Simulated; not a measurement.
# Co5Tb, r2SCAN: a self-consistent calculation at fixed positions

Program: an electronic-structure code (development build), plane waves with its own PAW datasets. The cell is a known structure type with other elements put in, at an estimated volume. It was generated, and needn't be a real material.

## Input

Lengths are in Å, energies in eV and positions fractional. Keys for the starting density, mixing and convergence are left out.

```yaml
crystal:
  lattice:
    - [4.970987, 0.0, 0.0]
    - [-2.485494, 4.305005, 0.0]
    - [0.0, 0.0, 3.997836]
  atoms:
    - { symbol: Co, position: [0.5, 0.0, 0.5] }
    - { symbol: Co, position: [0.5, 0.5, 0.5] }
    - { symbol: Co, position: [0.0, 0.5, 0.5] }
    - { symbol: Co, position: [0.3333, 0.6667, 0.0] }
    - { symbol: Co, position: [0.6666, 0.3333, 0.0] }
    - { symbol: Tb, position: [0.0, 0.0, 0.0] }
kpoints:
  mp_grid: { grid: [4, 4, 5], shift: [0.0, 0.0, 0.0] }
magnetization:
  spin_polarized: false
scf:
  occupations: { method: fermi_dirac, width: 0.0169 }
  lower_state_search: standard
hamiltonian:
  pseudopotentials: { kind: paw }
  xc: r2scan
basis:
  ecutwfc: 500
```

## Result

- Free energy: -35606.6329 eV per cell, -5934.4388 eV per atom (its zero depends on the PAW datasets)
- Energy extrapolated to zero smearing: -35606.6265 eV per cell
- Valence electrons: 104
- k-points at the start of the run: 21
- Spin: not polarised

Electrons near each atom are the smooth valence density's integral over a sphere (radii in Å: Co 1.39, Tb 1.40). The spheres may overlap, only waves up to 11 Å⁻¹ are summed, and the values aren't ionic charges.

| Atom | Electrons |
|---|---|
| Co 1 | 16.87 |
| Co 2 | 16.87 |
| Co 3 | 16.87 |
| Co 4 | 16.82 |
| Co 5 | 16.82 |
| Tb 6 | 16.85 |

Long-wave Fourier components of the smooth valence density, as its integral over the cell times exp(-iG·r), in electrons:

| h k l | d, Å | Re | Im |
|---|---|---|---|
| 0 1 0 | 4.305 | -14.7 | 0.00 |
| 1 0 0 | 4.305 | -14.7 | 0.00 |
| 1 -1 0 | 4.305 | -14.7 | 0.00 |
| 0 0 1 | 3.998 | -0.23 | 0.00 |
| 0 1 1 | 2.929 | 11.3 | 0.00 |
| 0 1 -1 | 2.929 | 11.3 | 0.00 |
| 1 0 1 | 2.929 | 11.3 | 0.00 |
| 1 0 -1 | 2.929 | 11.3 | 0.00 |
| 1 -1 1 | 2.929 | 11.3 | 0.00 |
| 1 -1 -1 | 2.929 | 11.3 | 0.00 |
| 1 1 0 | 2.486 | 21.0 | 0.01 |
| 1 -2 0 | 2.486 | 21.0 | 0.01 |
| 2 -1 0 | 2.486 | 21.0 | 0.01 |
| 0 2 0 | 2.152 | 28.6 | 0.00 |

This state isn't known to be the ground state.
